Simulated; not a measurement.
# Ba7P8Na6GeO8, a composed functional: a self-consistent calculation at fixed positions

Program: an electronic-structure code (development build), plane waves with its own PAW datasets. The cell is a stack of two films. It was generated, and needn't be a real material.

## Input

Lengths are in Å, energies in eV and positions fractional. Keys for the starting density, mixing and convergence are left out.

```yaml
crystal:
  lattice:
    - [7.515108, -0.005004, -0.029314]
    - [0.168141, -4.6152, -0.030852]
    - [-0.071885, 0.12354, 18.76711]
  atoms:
    - { symbol: Ba, position: [0.254738, 0.263277, 0.249511] }
    - { symbol: Ba, position: [0.739386, 0.297267, 0.615095] }
    - { symbol: Ba, position: [0.883803, 0.24843, 0.106824] }
    - { symbol: Ba, position: [0.353631, 0.271732, 0.471332] }
    - { symbol: Ba, position: [0.741726, 0.259748, 0.309046] }
    - { symbol: Ba, position: [0.245111, 0.246601, 0.675546] }
    - { symbol: P, position: [0.925864, 0.763809, 0.222708] }
    - { symbol: P, position: [0.44592, 0.744542, 0.582655] }
    - { symbol: P, position: [0.446266, 0.745576, 0.348323] }
    - { symbol: P, position: [0.935984, 0.737324, 0.701642] }
    - { symbol: Na, position: [0.578287, 0.77004, 0.013694] }
    - { symbol: Na, position: [0.07308, 0.719465, 0.377777] }
    - { symbol: Na, position: [0.215406, 0.759561, 0.101776] }
    - { symbol: Na, position: [0.701549, 0.758067, 0.462762] }
    - { symbol: Na, position: [0.563002, 0.748855, 0.191978] }
    - { symbol: Na, position: [0.040193, 0.787699, 0.545436] }
    - { symbol: P, position: [0.45782, 0.258869, 0.106852] }
    - { symbol: P, position: [0.926914, 0.288633, 0.462702] }
    - { symbol: Ge, position: [0.279921, 0.071106, 0.856927] }
    - { symbol: Ba, position: [0.78364, 0.082855, 0.857294] }
    - { symbol: P, position: [0.106771, 0.61388, 0.928976] }
    - { symbol: P, position: [0.464896, 0.553722, 0.780183] }
    - { symbol: O, position: [0.269922, 0.386943, 0.915069] }
    - { symbol: O, position: [0.335647, 0.739448, 0.807874] }
    - { symbol: O, position: [0.914082, 0.541525, 0.933415] }
    - { symbol: O, position: [0.641492, 0.63973, 0.789638] }
    - { symbol: O, position: [0.096697, 0.193797, 0.798739] }
    - { symbol: O, position: [0.442497, 0.230154, 0.807847] }
    - { symbol: O, position: [0.448559, 0.946213, 0.904513] }
    - { symbol: O, position: [0.108784, 0.925866, 0.915058] }
kpoints:
  mp_grid: { grid: [3, 4, 1], shift: [0.5, 0.0, 0.0] }
magnetization:
  spin_polarized: false
scf:
  occupations: { method: fermi_dirac }
  lower_state_search: "off"
hamiltonian:
  pseudopotentials: { kind: paw }
  xc: { exchange: slater, correlation: vwn5 }
basis:
  ecutwfc: 420
```

## Result

- Free energy: -63740.0796 eV per cell, -2124.6693 eV per atom (its zero depends on the PAW datasets)
- Energy extrapolated to zero smearing: -63739.8849 eV per cell
- Valence electrons: 226
- k-points at the start of the run: 7
- Spin: not polarised

Electrons near each atom are the smooth valence density's integral over a sphere (radii in Å: Ba 1.40, P 1.39, Na 1.40, Ge 1.40, O 0.95). The spheres may overlap, only waves up to 11 Å⁻¹ are summed, and the values aren't ionic charges.

| Atom | Electrons |
|---|---|
| Ba 1 | 7.41 |
| Ba 2 | 7.42 |
| Ba 3 | 7.39 |
| Ba 4 | 7.41 |
| Ba 5 | 7.42 |
| Ba 6 | 7.42 |
| P 7 | 4.41 |
| P 8 | 4.36 |
| P 9 | 4.38 |
| P 10 | 4.14 |
| Na 11 | 8.26 |
| Na 12 | 8.38 |
| Na 13 | 8.34 |
| Na 14 | 8.43 |
| Na 15 | 8.43 |
| Na 16 | 8.38 |
| P 17 | 4.31 |
| P 18 | 4.39 |
| Ge 19 | 16.24 |
| Ba 20 | 7.37 |
| P 21 | 8.51 |
| P 22 | 9.82 |
| O 23 | 5.83 |
| O 24 | 6.14 |
| O 25 | 5.84 |
| O 26 | 5.97 |
| O 27 | 5.62 |
| O 28 | 5.96 |
| O 29 | 5.80 |
| O 30 | 6.00 |

Long-wave Fourier components of the smooth valence density, as its integral over the cell times exp(-iG·r), in electrons:

| h k l | d, Å | Re | Im |
|---|---|---|---|
| 0 0 1 | 18.765 | 17.9 | 22.3 |
| 0 0 2 | 9.383 | -4.93 | 31.5 |
| 1 0 0 | 7.510 | -6.45 | -20.6 |
| 1 0 -1 | 6.990 | -25.9 | -11.1 |
| 1 0 1 | 6.955 | 8.03 | -18.8 |
| 0 0 3 | 6.255 | -36.9 | 10.1 |
| 1 0 -2 | 5.884 | -5.87 | 7.29 |
| 1 0 2 | 5.843 | 25.6 | 5.22 |
| 1 0 -3 | 4.824 | 4.95 | 5.88 |
| 1 0 3 | 4.789 | 14.0 | 18.1 |
| 0 0 4 | 4.691 | -20.4 | -7.11 |
| 0 1 0 | 4.615 | 7.41 | 12.8 |
| 0 1 -1 | 4.495 | -2.25 | -9.01 |
| 0 1 1 | 4.468 | 23.1 | 9.07 |

This state isn't known to be the ground state.
